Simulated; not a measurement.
# Cu4Te6Hf2, PBE: a self-consistent calculation at fixed positions

Program: an electronic-structure code (development build), plane waves with its own PAW datasets. The cell matches entry 1540222 of the Crystallography Open Database, at 1.044 times its volume per atom.

## Input

Lengths are in Å, energies in eV and positions fractional. Keys for the starting density, mixing and convergence are left out.

```yaml
crystal:
  lattice:
    - [0.0, 4.112605, 0.0]
    - [10.23992, -2.056303, 0.0]
    - [0.912412, 0.0, -7.263232]
  atoms:
    - { symbol: Cu, position: [0.95292, 0.90584, 0.15249] }
    - { symbol: Cu, position: [0.04708, 0.09416, 0.84751] }
    - { symbol: Te, position: [0.41779, 0.83558, 0.36739] }
    - { symbol: Te, position: [0.58221, 0.16442, 0.63261] }
    - { symbol: Te, position: [0.24833, 0.49666, 0.78522] }
    - { symbol: Te, position: [0.75167, 0.50334, 0.21478] }
    - { symbol: Cu, position: [0.28786, 0.57572, 0.42929] }
    - { symbol: Cu, position: [0.71214, 0.42428, 0.57071] }
    - { symbol: Te, position: [0.91672, 0.83344, 0.82037] }
    - { symbol: Te, position: [0.08328, 0.16656, 0.17963] }
    - { symbol: Hf, position: [0.35375, 0.7075, 0.05456] }
    - { symbol: Hf, position: [0.64625, 0.2925, 0.94544] }
kpoints:
  mp_grid: { grid: [5, 2, 3], shift: [0.0, 0.5, 0.0] }
magnetization:
  spin_polarized: false
scf:
  occupations: { method: fermi_dirac }
  lower_state_search: "off"
hamiltonian:
  pseudopotentials: { kind: paw }
  xc: pbe
basis:
  ecutwfc: 420
```

## Result

- Free energy: -99828.7106 eV per cell, -8319.0592 eV per atom (its zero depends on the PAW datasets)
- Energy extrapolated to zero smearing: -99828.6919 eV per cell
- Valence electrons: 224
- k-points at the start of the run: 15
- Spin: not polarised

Electrons near each atom are the smooth valence density's integral over a sphere (radii in Å: Cu 1.40, Te 1.40, Hf 1.40). The spheres may overlap, only waves up to 11 Å⁻¹ are summed, and the values aren't ionic charges.

| Atom | Electrons |
|---|---|
| Cu 1 | 18.56 |
| Cu 2 | 18.56 |
| Te 3 | 14.21 |
| Te 4 | 14.21 |
| Te 5 | 14.19 |
| Te 6 | 14.19 |
| Cu 7 | 18.52 |
| Cu 8 | 18.52 |
| Te 9 | 14.21 |
| Te 10 | 14.21 |
| Hf 11 | 23.86 |
| Hf 12 | 23.86 |

Long-wave Fourier components of the smooth valence density, as the integral over the cell of the density times exp(-iG·r), in electrons:

| h k l | d, Å | Re | Im |
|---|---|---|---|
| 0 1 0 | 10.160 | -14.8 | 0.00 |
| 0 0 1 | 7.263 | 32.4 | 0.00 |
| 0 1 1 | 6.291 | 58.9 | 0.00 |
| 0 1 -1 | 5.588 | -10.1 | 0.00 |
| 0 2 0 | 5.080 | -4.63 | 0.00 |
| 0 2 1 | 4.430 | -34.3 | 0.00 |
| 1 0 0 | 4.031 | -1.09 | 0.00 |
| 1 -1 0 | 4.031 | -1.09 | 0.00 |
| 0 2 -1 | 3.939 | -37.3 | 0.00 |
| 0 0 2 | 3.632 | 3.42 | 0.00 |
| 0 1 2 | 3.563 | -26.4 | 0.00 |
| 1 -1 -1 | 3.562 | 10.0 | 0.00 |
| 1 0 1 | 3.562 | 10.0 | 0.00 |
| 1 1 0 | 3.515 | 74.0 | 0.00 |

This state isn't known to be the ground state.
